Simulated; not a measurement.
# Mn3ZnN, LDA: a self-consistent calculation at fixed positions

Program: an electronic-structure code (development build), plane waves with its own PAW datasets. The cell is strained, with displaced atoms. It was generated, and needn't be a real material.

## Input

Lengths are in Å, energies in eV and positions fractional. Keys for the starting density, mixing and convergence are left out.

```yaml
crystal:
  lattice:
    - [3.957871, 0.027004, -0.110806]
    - [0.027004, 3.784782, 0.080192]
    - [-0.110806, 0.080192, 3.883706]
  atoms:
    - { symbol: Mn, position: [0.052376, 0.502214, 0.53318], spin: 4.5, spin_axis: [-0.8191, -0.05572, 0.57094] }
    - { symbol: Mn, position: [0.551403, 0.022064, 0.517016], spin: 4.5, spin_axis: [0.42675, -0.86247, 0.27207] }
    - { symbol: Mn, position: [0.506946, 0.495588, 0.978952], spin: 4.5, spin_axis: [0.7078, 0.13434, 0.69353] }
    - { symbol: Zn, position: [0.01856, 0.991615, 0.001423] }
    - { symbol: "N", position: [0.50876, 0.515751, 0.505634] }
kpoints:
  mp_grid: { grid: [5, 5, 5], shift: [0.0, 0.5, 0.5] }
magnetization:
  noncollinear: true
  spin_orbit: false
scf:
  occupations: { method: fermi_dirac }
hamiltonian:
  pseudopotentials: { kind: paw }
  xc: lda
basis:
  ecutwfc: 420
```

## Result

- Free energy: -15144.5928 eV per cell, -3028.9186 eV per atom (its zero depends on the PAW datasets)
- Energy extrapolated to zero smearing: -15144.5261 eV per cell
- Valence electrons: 62
- k-points at the start of the run: 125
- Spin: spinor wavefunctions
- Total spin moment of the cell: about (0.0, -0.2, -0.1) μB

Electrons near each atom are the smooth valence density's integral over a sphere (radii in Å: Mn 1.40, Zn 1.40, N 1.02). The spheres may overlap, only waves up to 11 Å⁻¹ are summed, and the values aren't ionic charges. The spin moments are the program's own, under a smooth weight round each atom that overlaps its neighbours', so an atom can show some of a neighbour's spin and they needn't add up to the total.

| Atom | Electrons | Spin moment (x, y, z), μB |
|---|---|---|
| Mn 1 | 15.05 | -2.02, 0.27, 0.28 |
| Mn 2 | 15.14 | 0.62, -1.54, -0.76 |
| Mn 3 | 15.10 | 1.44, 1.09, 0.42 |
| Zn 4 | 11.48 | 0.00, 0.00, 0.00 |
| N 5 | 5.26 | 0.01, -0.03, -0.01 |

Long-wave Fourier components of the smooth valence density, as its integral over the cell times exp(-iG·r), in electrons:

| h k l | d, Å | Re | Im |
|---|---|---|---|
| 1 0 0 | 3.953 | -6.34 | -0.47 |
| 0 0 1 | 3.877 | -5.96 | 5.40 |
| 0 1 0 | 3.782 | -6.19 | -0.93 |
| 1 0 -1 | 2.850 | 1.24 | -0.09 |
| 0 1 1 | 2.766 | 1.42 | -1.43 |
| 1 1 0 | 2.754 | 2.83 | 6.62 |
| 1 -1 0 | 2.711 | 1.76 | 2.95 |
| 1 0 1 | 2.692 | 1.71 | -1.19 |
| 0 1 -1 | 2.651 | 1.09 | 3.48 |
| 1 -1 -1 | 2.298 | 29.8 | -4.65 |
| 1 1 -1 | 2.255 | 28.9 | -5.38 |
| 1 1 1 | 2.236 | 26.8 | -7.91 |
| 1 -1 1 | 2.153 | 26.9 | -7.04 |
| 2 0 0 | 1.976 | 27.2 | -11.3 |

This state isn't known to be the ground state.
